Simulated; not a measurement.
# Pt3Y, PBE: a self-consistent calculation at fixed positions

Program: an electronic-structure code (development build), plane waves with its own PAW datasets. The cell is a known structure type with other elements put in, at an estimated volume. It was generated, and needn't be a real material.

## Input

Lengths are in Å, energies in eV and positions fractional. Keys for the starting density, mixing and convergence are left out.

```yaml
crystal:
  lattice:
    - [4.197693, 0.0, 0.0]
    - [0.0, 4.197693, 0.0]
    - [0.0, 0.0, 4.197693]
  atoms:
    - { symbol: Pt, position: [0.0, 0.5, 0.5] }
    - { symbol: Pt, position: [0.5, 0.0, 0.5] }
    - { symbol: Pt, position: [0.5, 0.5, 0.0] }
    - { symbol: "Y", position: [0.0, 0.0, 0.0] }
kpoints:
  mp_grid: { grid: [4, 4, 4], shift: [0.5, 0.5, 0.5] }
magnetization:
  spin_polarized: false
scf:
  occupations: { method: fermi_dirac, width: 0.0175 }
  lower_state_search: "off"
hamiltonian:
  pseudopotentials: { kind: paw }
  xc: pbe
basis:
  ecutwfc: 420
```

## Result

- Free energy: -41421.6755 eV per cell, -10355.4189 eV per atom (its zero depends on the PAW datasets)
- Energy extrapolated to zero smearing: -41421.6717 eV per cell
- Valence electrons: 65
- k-points at the start of the run: 4
- Spin: not polarised

Electrons near each atom are the smooth valence density's integral over a sphere (radii in Å: Pt 1.40, Y 1.40). The spheres may overlap, only waves up to 11 Å⁻¹ are summed, and the values aren't ionic charges.

| Atom | Electrons |
|---|---|
| Pt 1 | 16.89 |
| Pt 2 | 16.89 |
| Pt 3 | 16.89 |
| Y 4 | 9.01 |

Long-wave Fourier components of the smooth valence density, as its integral over the cell times exp(-iG·r), in electrons:

| h k l | d, Å | Re | Im |
|---|---|---|---|
| 0 0 1 | 4.198 | -6.56 | 0.00 |
| 0 1 0 | 4.198 | -6.56 | 0.00 |
| 1 0 0 | 4.198 | -6.56 | 0.00 |
| 0 1 1 | 2.968 | -5.57 | 0.00 |
| 0 1 -1 | 2.968 | -5.57 | 0.00 |
| 1 0 1 | 2.968 | -5.57 | 0.00 |
| 1 0 -1 | 2.968 | -5.57 | 0.00 |
| 1 1 0 | 2.968 | -5.57 | 0.00 |
| 1 -1 0 | 2.968 | -5.57 | 0.00 |
| 1 1 1 | 2.424 | 29.5 | 0.00 |
| 1 1 -1 | 2.424 | 29.5 | 0.00 |
| 1 -1 1 | 2.424 | 29.5 | 0.00 |
| 1 -1 -1 | 2.424 | 29.5 | 0.00 |
| 0 0 2 | 2.099 | 23.8 | 0.00 |

This state isn't known to be the ground state.
